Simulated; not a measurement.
# CuI2, a composed functional: a self-consistent calculation at fixed positions

Program: an electronic-structure code (development build), plane waves with its own PAW datasets. The cell is a known structure type with other elements put in, at an estimated volume. It was generated, and needn't be a real material.

## Input

Lengths are in Å, energies in eV and positions fractional. Keys for the starting density, mixing and convergence are left out.

```yaml
crystal:
  lattice:
    - [2.00319, 3.469625, 0.0]
    - [-2.00319, 3.469625, 0.0]
    - [0.0, 0.0, 6.693829]
  atoms:
    - { symbol: Cu, position: [0.0, 0.0, 0.0], spin: 1.0 }
    - { symbol: I, position: [0.33333, 0.33334, 0.25] }
    - { symbol: I, position: [0.66667, 0.66666, 0.75] }
kpoints:
  mp_grid: { grid: [3, 3, 2], shift: [0, 0, 0] }
magnetization:
  spin_polarized: true
scf:
  occupations: { method: fermi_dirac }
hamiltonian:
  pseudopotentials: { kind: paw }
  xc: { preset: r2scan0, exx: 0.141 }
basis:
  ecutwfc: 500
```

## Result

The hybrid ran on the mesh above. Its free energy and density were then corrected to a 5×5×3 mesh, by adding the change that an r2SCAN run showed between the two meshes.

- Free energy: -21686.3723 eV per cell, -7228.7908 eV per atom (its zero depends on the PAW datasets)
- Valence electrons: 53
- Spin: collinear
- Total spin moment of the cell: about 1.0 μB

Electrons near each atom are the smooth valence density's integral over a sphere (radii in Å: Cu 1.40, I 1.40). The spheres may overlap, only waves up to 11 Å⁻¹ are summed, and the values aren't ionic charges. The spin moments are the program's own, from other spheres that don't overlap.

| Atom | Electrons | Spin moment, μB |
|---|---|---|
| Cu 1 | 18.09 | 0.31 |
| I 2 | 15.02 | 0.26 |
| I 3 | 15.02 | 0.26 |

Long-wave Fourier components of the smooth valence density, as its integral over the cell times exp(-iG·r), in electrons:

| h k l | d, Å | Re | Im |
|---|---|---|---|
| 0 0 1 | 6.694 | 17.8 | 0.00 |
| 0 1 0 | 3.470 | 4.07 | 0.00 |
| 1 0 0 | 3.470 | 4.08 | 0.00 |
| 1 1 0 | 3.470 | 4.08 | 0.00 |
| 0 0 2 | 3.347 | -6.80 | 0.00 |
| 0 1 1 | 3.080 | -3.23 | 0.00 |
| 0 1 -1 | 3.080 | 32.5 | 0.00 |
| 1 0 1 | 3.080 | -3.18 | 0.00 |
| 1 0 -1 | 3.080 | 32.6 | 0.00 |
| 1 1 1 | 3.080 | 32.6 | 0.00 |
| 1 1 -1 | 3.080 | -3.18 | 0.00 |
| 0 1 2 | 2.409 | 21.1 | 0.00 |
| 0 1 -2 | 2.409 | 21.1 | 0.00 |
| 1 0 2 | 2.409 | 21.0 | 0.00 |

This state isn't known to be the ground state.
